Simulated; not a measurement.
# Rb4Se6As2, PBE: a self-consistent calculation at fixed positions

Program: an electronic-structure code (development build), plane waves with its own PAW datasets. The cell is a slab in vacuum. It was generated, and needn't be a real material.

## Input

Lengths are in Å, energies in eV and positions fractional. Keys for the starting density, mixing and convergence are left out.

```yaml
crystal:
  lattice:
    - [9.246206, 0.0, 0.0]
    - [-2.371951, -7.764247, 0.0]
    - [0.0, 0.0, 22.02863164]
  atoms:
    - { symbol: Rb, position: [0.899097, 0.340016, 0.450016] }
    - { symbol: Rb, position: [0.340664, 0.318041, 0.55325825] }
    - { symbol: Se, position: [0.734796, 0.594727, 0.52998449] }
    - { symbol: Se, position: [0.497586, 0.045211, 0.46576638] }
    - { symbol: As, position: [0.955241, 0.84381, 0.53258836] }
    - { symbol: As, position: [0.279858, 0.815053, 0.46403466] }
    - { symbol: Se, position: [0.178491, 0.721658, 0.57654309] }
    - { symbol: Se, position: [0.041614, 0.92289, 0.41823733] }
    - { symbol: Rb, position: [0.653904, 0.773199, 0.38586146] }
    - { symbol: Rb, position: [0.576884, 0.875678, 0.61413854] }
    - { symbol: Se, position: [0.94437, 0.082523, 0.58344857] }
    - { symbol: Se, position: [0.271833, 0.568199, 0.42281832] }
kpoints:
  mp_grid: { grid: [2, 3, 1], shift: [0.0, 0.5, 0.0] }
magnetization:
  spin_polarized: false
scf:
  occupations: { method: methfessel_paxton, width: 0.1553 }
  lower_state_search: "off"
hamiltonian:
  pseudopotentials: { kind: paw }
  xc: pbe
efield:
  axis: 3
  dipole_correction: true
basis:
  ecutwfc: 420
```

## Result

- Free energy: -55602.7840 eV per cell, -4633.5653 eV per atom (its zero depends on the PAW datasets)
- Energy extrapolated to zero smearing: -55602.7892 eV per cell
- Valence electrons: 162
- k-points at the start of the run: 4
- Spin: not polarised

Electrons near each atom are the smooth valence density's integral over a sphere (radii in Å: Rb 1.40, Se 1.40, As 1.40). The spheres may overlap, only waves up to 11 Å⁻¹ are summed, and the values aren't ionic charges.

| Atom | Electrons |
|---|---|
| Rb 1 | 7.44 |
| Rb 2 | 7.43 |
| Se 3 | 14.96 |
| Se 4 | 15.02 |
| As 5 | 13.98 |
| As 6 | 14.13 |
| Se 7 | 14.84 |
| Se 8 | 14.84 |
| Rb 9 | 7.44 |
| Rb 10 | 7.45 |
| Se 11 | 15.04 |
| Se 12 | 15.14 |

Long-wave Fourier components of the smooth valence density, as its integral over the cell times exp(-iG·r), in electrons:

| h k l | d, Å | Re | Im |
|---|---|---|---|
| 0 0 1 | 22.029 | -146 | -0.46 |
| 0 0 2 | 11.014 | 104 | 0.95 |
| 1 0 0 | 8.843 | 18.8 | -14.5 |
| 1 0 1 | 8.206 | -23.8 | 19.1 |
| 1 0 -1 | 8.206 | -10.3 | 8.08 |
| 0 1 0 | 7.764 | 24.6 | 48.8 |
| 0 0 3 | 7.343 | -51.0 | -1.43 |
| 0 1 1 | 7.323 | -18.2 | -40.0 |
| 0 1 -1 | 7.323 | -24.1 | -46.1 |
| 1 -1 0 | 6.923 | -2.05 | -2.42 |
| 1 0 2 | 6.896 | 24.6 | -20.8 |
| 1 0 -2 | 6.896 | -1.05 | 0.39 |
| 1 -1 1 | 6.604 | 3.19 | 10.4 |
| 1 -1 -1 | 6.604 | 3.16 | 2.07 |

This state isn't known to be the ground state.
